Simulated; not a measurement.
# YRh, HSE06: a self-consistent calculation at fixed positions

Program: an electronic-structure code (development build), plane waves with its own PAW datasets. The cell matches entry 2310893 of the Crystallography Open Database, at 0.999 times its volume per atom.

## Input

Lengths are in Å, energies in eV and positions fractional. Keys for the starting density, mixing and convergence are left out.

```yaml
crystal:
  lattice:
    - [3.40616509, 0.0, 0.0]
    - [0.0, 3.40616509, 0.0]
    - [0.0, 0.0, 3.40616509]
  atoms:
    - { symbol: "Y", position: [0.5, 0.5, 0.5], spin: 0.0 }
    - { symbol: Rh, position: [0.0, 0.0, 0.0], spin: 1.0 }
kpoints:
  mp_grid: { grid: [3, 3, 3], shift: [0, 0, 0] }
magnetization:
  spin_polarized: true
scf:
  occupations: { method: fermi_dirac, width: 0.1122 }
hamiltonian:
  pseudopotentials: { kind: paw }
  xc: hse06
basis:
  ecutwfc: 420
```

## Result

The hybrid ran on the mesh above. Its free energy and density were then corrected to a 5×5×5 mesh, by adding the change that a PBE run showed between the two meshes.

- Free energy: -10258.0269 eV per cell, -5129.0134 eV per atom (its zero depends on the PAW datasets)
- Valence electrons: 28
- k-points at the start of the run: 4
- Spin: collinear, with every site's spin moment under 0.01 μB

Electrons near each atom are the smooth valence density's integral over a sphere (radii in Å: Y 1.40, Rh 1.40). The spheres may overlap, only waves up to 11 Å⁻¹ are summed, and the values aren't ionic charges.

| Atom | Electrons |
|---|---|
| Y 1 | 8.94 |
| Rh 2 | 16.31 |

Long-wave Fourier components of the smooth valence density, as its integral over the cell times exp(-iG·r), in electrons:

| h k l | d, Å | Re | Im |
|---|---|---|---|
| 0 0 1 | 3.406 | 5.90 | 0.00 |
| 0 1 0 | 3.406 | 5.90 | 0.00 |
| 1 0 0 | 3.406 | 5.90 | 0.00 |
| 0 1 1 | 2.409 | 12.5 | 0.00 |
| 0 1 -1 | 2.409 | 12.5 | 0.00 |
| 1 0 1 | 2.409 | 12.5 | 0.00 |
| 1 0 -1 | 2.409 | 12.5 | 0.00 |
| 1 1 0 | 2.409 | 12.5 | 0.00 |
| 1 -1 0 | 2.409 | 12.5 | 0.00 |
| 1 1 1 | 1.967 | 3.64 | 0.00 |
| 1 1 -1 | 1.967 | 3.64 | 0.00 |
| 1 -1 1 | 1.967 | 3.64 | 0.00 |
| 1 -1 -1 | 1.967 | 3.64 | 0.00 |
| 0 0 2 | 1.703 | 6.90 | 0.00 |

This state isn't known to be the ground state.
